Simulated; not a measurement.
# GdIr, PBE: a self-consistent calculation at fixed positions

Program: an electronic-structure code (development build), plane waves with its own PAW datasets. The cell is a known structure type with other elements put in, then strained and with its atoms displaced. It was generated, and needn't be a real material.

## Input

Lengths are in Å, energies in eV and positions fractional. Keys for the starting density, mixing and convergence are left out.

```yaml
crystal:
  lattice:
    - [3.37589, 0.028983, 0.050615]
    - [0.028983, 3.354398, -0.134549]
    - [0.050615, -0.134549, 3.39888]
  atoms:
    - { symbol: Gd, position: [0.5112, 0.599798, 0.497274] }
    - { symbol: Ir, position: [0.935749, 0.019105, 0.036938] }
kpoints:
  mp_grid: { grid: [5, 5, 5], shift: [0.0, 0.5, 0.5] }
magnetization:
  spin_polarized: false
scf:
  occupations: { method: fermi_dirac }
  lower_state_search: "off"
hamiltonian:
  pseudopotentials: { kind: paw }
  xc: pbe
basis:
  ecutwfc: 420
```

## Result

- Free energy: -21261.3695 eV per cell, -10630.6847 eV per atom (its zero depends on the PAW datasets)
- Energy extrapolated to zero smearing: -21261.0226 eV per cell
- Valence electrons: 35
- k-points at the start of the run: 63
- Spin: not polarised

Electrons near each atom are the smooth valence density's integral over a sphere (radii in Å: Gd 1.40, Ir 1.40). The spheres may overlap, only waves up to 11 Å⁻¹ are summed, and the values aren't ionic charges.

| Atom | Electrons |
|---|---|
| Gd 1 | 16.23 |
| Ir 2 | 16.05 |

Long-wave Fourier components of the smooth valence density, as its integral over the cell times exp(-iG·r), in electrons:

| h k l | d, Å | Re | Im |
|---|---|---|---|
| 0 0 1 | 3.389 | -0.77 | -2.79 |
| 1 0 0 | 3.374 | -1.36 | 5.23 |
| 0 1 0 | 3.346 | 1.65 | 5.49 |
| 0 1 -1 | 2.482 | 14.9 | -4.32 |
| 1 0 1 | 2.429 | 16.1 | 0.88 |
| 1 1 0 | 2.399 | 13.7 | -3.22 |
| 1 0 -1 | 2.355 | 14.1 | 3.70 |
| 1 -1 0 | 2.354 | 13.4 | 8.05 |
| 0 1 1 | 2.291 | 13.2 | -6.99 |
| 1 -1 1 | 2.008 | -0.11 | -1.95 |
| 1 1 -1 | 1.992 | -0.08 | 7.05 |
| 1 1 1 | 1.926 | 0.43 | 4.16 |
| 1 -1 -1 | 1.866 | -1.44 | 0.36 |
| 0 0 2 | 1.695 | 8.34 | -1.61 |

This state isn't known to be the ground state.
